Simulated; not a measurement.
# N4Be3Ca2, r2SCAN: a self-consistent calculation at fixed positions

Program: an electronic-structure code (development build), plane waves with its own PAW datasets. The cell is a crystal's, with a point defect. It was generated, and needn't be a real material.

## Input

Lengths are in Å, energies in eV and positions fractional. Keys for the starting density, mixing and convergence are left out.

```yaml
crystal:
  lattice:
    - [-2.751708, 2.768749, 3.399414]
    - [2.768935, -2.762617, 3.408383]
    - [2.75735, 2.768258, -3.394457]
  atoms:
    - { symbol: "N", position: [0.335847, 0.837942, 0.11939] }
    - { symbol: "N", position: [0.81522, 0.684384, 0.499903] }
    - { symbol: "N", position: [0.619018, 0.123439, 0.777607] }
    - { symbol: "N", position: [0.100014, 0.312969, 0.469959] }
    - { symbol: Be, position: [0.839191, 0.340435, 0.21315] }
    - { symbol: Be, position: [0.418845, 0.13215, 0.501724] }
    - { symbol: Be, position: [0.696891, 0.913423, 0.525693] }
    - { symbol: Ca, position: [0.264423, 0.230138, 0.014429] }
    - { symbol: Ca, position: [0.743908, 0.789268, 0.998181] }
kpoints:
  mp_grid: { grid: [4, 4, 5], shift: [0.0, 0.0, 0.0] }
magnetization:
  spin_polarized: false
scf:
  occupations: { method: tetrahedron }
  lower_state_search: "off"
hamiltonian:
  pseudopotentials: { kind: paw }
  xc: r2scan
basis:
  ecutwfc: 500
```

## Result

- Free energy: -5465.5978 eV per cell, -607.2886 eV per atom (its zero depends on the PAW datasets)
- Valence electrons: 46
- k-points at the start of the run: 42
- Spin: not polarised

Electrons near each atom are the smooth valence density's integral over a sphere (radii in Å: N 1.02, Be 1.31, Ca 1.40). The spheres may overlap, only waves up to 11 Å⁻¹ are summed, and the values aren't ionic charges.

| Atom | Electrons |
|---|---|
| N 1 | 4.72 |
| N 2 | 4.93 |
| N 3 | 5.26 |
| N 4 | 4.78 |
| Be 5 | 3.62 |
| Be 6 | 4.02 |
| Be 7 | 4.52 |
| Ca 8 | 8.57 |
| Ca 9 | 8.60 |

Long-wave Fourier components of the smooth valence density, as its integral over the cell times exp(-iG·r), in electrons:

| h k l | d, Å | Re | Im |
|---|---|---|---|
| 0 1 0 | 4.301 | 5.72 | -0.59 |
| 1 0 0 | 4.299 | -1.83 | 2.07 |
| 0 1 -1 | 4.292 | 3.39 | -0.48 |
| 1 0 -1 | 4.280 | -0.94 | -1.04 |
| 0 0 1 | 3.915 | 7.45 | -0.71 |
| 1 -1 0 | 3.908 | 7.67 | 1.34 |
| 1 1 -1 | 3.404 | 4.72 | 1.12 |
| 1 -1 1 | 2.768 | 4.62 | -1.64 |
| 1 -1 -1 | 2.763 | 3.61 | 0.83 |
| 1 1 0 | 2.575 | -14.6 | -0.26 |
| 0 2 -1 | 2.570 | -11.3 | 0.84 |
| 2 0 -1 | 2.564 | -14.1 | 1.00 |
| 1 1 -2 | 2.563 | -12.2 | -1.52 |
| 1 0 1 | 2.331 | -8.71 | -3.99 |

This state isn't known to be the ground state.
